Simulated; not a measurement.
# Rb2Al2, PBE: a self-consistent calculation at fixed positions

Program: an electronic-structure code (development build), plane waves with its own PAW datasets. The cell is a known structure type with other elements put in, at an estimated volume. It was generated, and needn't be a real material.

## Input

Lengths are in Å, energies in eV and positions fractional. Keys for the starting density, mixing and convergence are left out.

```yaml
crystal:
  lattice:
    - [10.155527, 0.0, 0.0]
    - [0.0, 6.905035, 0.0]
    - [0.0, 0.0, 5.88903]
  atoms:
    - { symbol: Rb, position: [0.0, 0.5, 0.683] }
    - { symbol: Rb, position: [0.5, 0.0, 0.317] }
    - { symbol: Al, position: [0.0, 0.0, 0.068] }
    - { symbol: Al, position: [0.5, 0.5, 0.932] }
kpoints:
  mp_grid: { grid: [2, 3, 3], shift: [0.0, 0.0, 0.5] }
magnetization:
  spin_polarized: false
scf:
  occupations: { method: fermi_dirac }
  lower_state_search: "off"
hamiltonian:
  pseudopotentials: { kind: paw }
  xc: pbe
basis:
  ecutwfc: 420
```

## Result

- Free energy: -7604.9149 eV per cell, -1901.2287 eV per atom (its zero depends on the PAW datasets)
- Energy extrapolated to zero smearing: -7604.7944 eV per cell
- Valence electrons: 24
- k-points at the start of the run: 8
- Spin: not polarised

Electrons near each atom are the smooth valence density's integral over a sphere (radii in Å: Rb 1.40, Al 1.40). The spheres may overlap, only waves up to 11 Å⁻¹ are summed, and the values aren't ionic charges.

| Atom | Electrons |
|---|---|
| Rb 1 | 7.42 |
| Rb 2 | 7.42 |
| Al 3 | 1.54 |
| Al 4 | 1.54 |

Long-wave Fourier components of the smooth valence density, as its integral over the cell times exp(-iG·r), in electrons:

| h k l | d, Å | Re | Im |
|---|---|---|---|
| 0 0 1 | 5.889 | -2.10 | 0.00 |
| 1 1 0 | 5.710 | -9.93 | 0.00 |
| 1 -1 0 | 5.710 | -9.93 | 0.00 |
| 1 0 1 | 5.095 | 0.00 | 10.4 |
| 1 0 -1 | 5.095 | 0.00 | -10.4 |
| 2 0 0 | 5.078 | 16.2 | 0.00 |
| 0 1 1 | 4.481 | 0.00 | -11.9 |
| 0 1 -1 | 4.481 | 0.00 | 11.9 |
| 1 1 1 | 4.099 | 6.54 | 0.00 |
| 1 1 -1 | 4.099 | 6.54 | 0.00 |
| 1 -1 1 | 4.099 | 6.54 | 0.00 |
| 1 -1 -1 | 4.099 | 6.54 | 0.00 |
| 2 0 1 | 3.846 | -2.63 | 0.00 |
| 2 0 -1 | 3.846 | -2.63 | 0.00 |

This state isn't known to be the ground state.
